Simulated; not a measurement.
# P3Ir6, PBE: a self-consistent calculation at fixed positions

Program: an electronic-structure code (development build), plane waves with its own PAW datasets. The cell is a known structure type with other elements put in, at an estimated volume. It was generated, and needn't be a real material.

## Input

Lengths are in Å, energies in eV and positions fractional. Keys for the starting density, mixing and convergence are left out.

```yaml
crystal:
  lattice:
    - [3.131762, 5.424369, 0.0]
    - [-3.131762, 5.424369, 0.0]
    - [0.0, 0.0, 3.602968]
  atoms:
    - { symbol: P, position: [0.3333, 0.3334, 0.0] }
    - { symbol: P, position: [0.6667, 0.6666, 0.0] }
    - { symbol: Ir, position: [0.4, 0.6, 0.5] }
    - { symbol: Ir, position: [0.6, 0.0, 0.5] }
    - { symbol: Ir, position: [0.0, 0.4, 0.5] }
    - { symbol: Ir, position: [0.74, 0.26, 0.0] }
    - { symbol: Ir, position: [0.26, 0.0, 0.0] }
    - { symbol: Ir, position: [0.0, 0.74, 0.0] }
    - { symbol: P, position: [0.0, 0.0, 0.5] }
kpoints:
  mp_grid: { grid: [4, 4, 5], shift: [0.0, 0.0, 0.0] }
magnetization:
  spin_polarized: false
scf:
  occupations: { method: fermi_dirac }
  lower_state_search: "off"
hamiltonian:
  pseudopotentials: { kind: paw }
  xc: pbe
basis:
  ecutwfc: 420
```

## Result

- Free energy: -73879.0618 eV per cell, -8208.7846 eV per atom (its zero depends on the PAW datasets)
- Energy extrapolated to zero smearing: -73878.9131 eV per cell
- Valence electrons: 117
- k-points at the start of the run: 21
- Spin: not polarised

Electrons near each atom are the smooth valence density's integral over a sphere (radii in Å: P 1.39, Ir 1.40). The spheres may overlap, only waves up to 11 Å⁻¹ are summed, and the values aren't ionic charges.

| Atom | Electrons |
|---|---|
| P 1 | 5.30 |
| P 2 | 5.30 |
| Ir 3 | 16.08 |
| Ir 4 | 16.08 |
| Ir 5 | 16.08 |
| Ir 6 | 16.41 |
| Ir 7 | 16.41 |
| Ir 8 | 16.41 |
| P 9 | 5.61 |

Long-wave Fourier components of the smooth valence density, as its integral over the cell times exp(-iG·r), in electrons:

| h k l | d, Å | Re | Im |
|---|---|---|---|
| 0 1 0 | 5.424 | 3.62 | 0.00 |
| 1 0 0 | 5.424 | 3.62 | 0.00 |
| 1 1 0 | 5.424 | 3.62 | 0.00 |
| 0 0 1 | 3.603 | 2.24 | 0.00 |
| 1 2 0 | 3.132 | -19.5 | 0.06 |
| 1 -1 0 | 3.132 | -19.5 | 0.06 |
| 2 1 0 | 3.132 | -19.5 | -0.06 |
| 0 1 1 | 3.001 | 11.4 | 0.00 |
| 0 1 -1 | 3.001 | 11.4 | 0.00 |
| 1 0 1 | 3.001 | 11.4 | 0.00 |
| 1 0 -1 | 3.001 | 11.4 | 0.00 |
| 1 1 1 | 3.001 | 11.4 | 0.00 |
| 1 1 -1 | 3.001 | 11.4 | 0.00 |
| 0 2 0 | 2.712 | 5.64 | 0.00 |

This state isn't known to be the ground state.
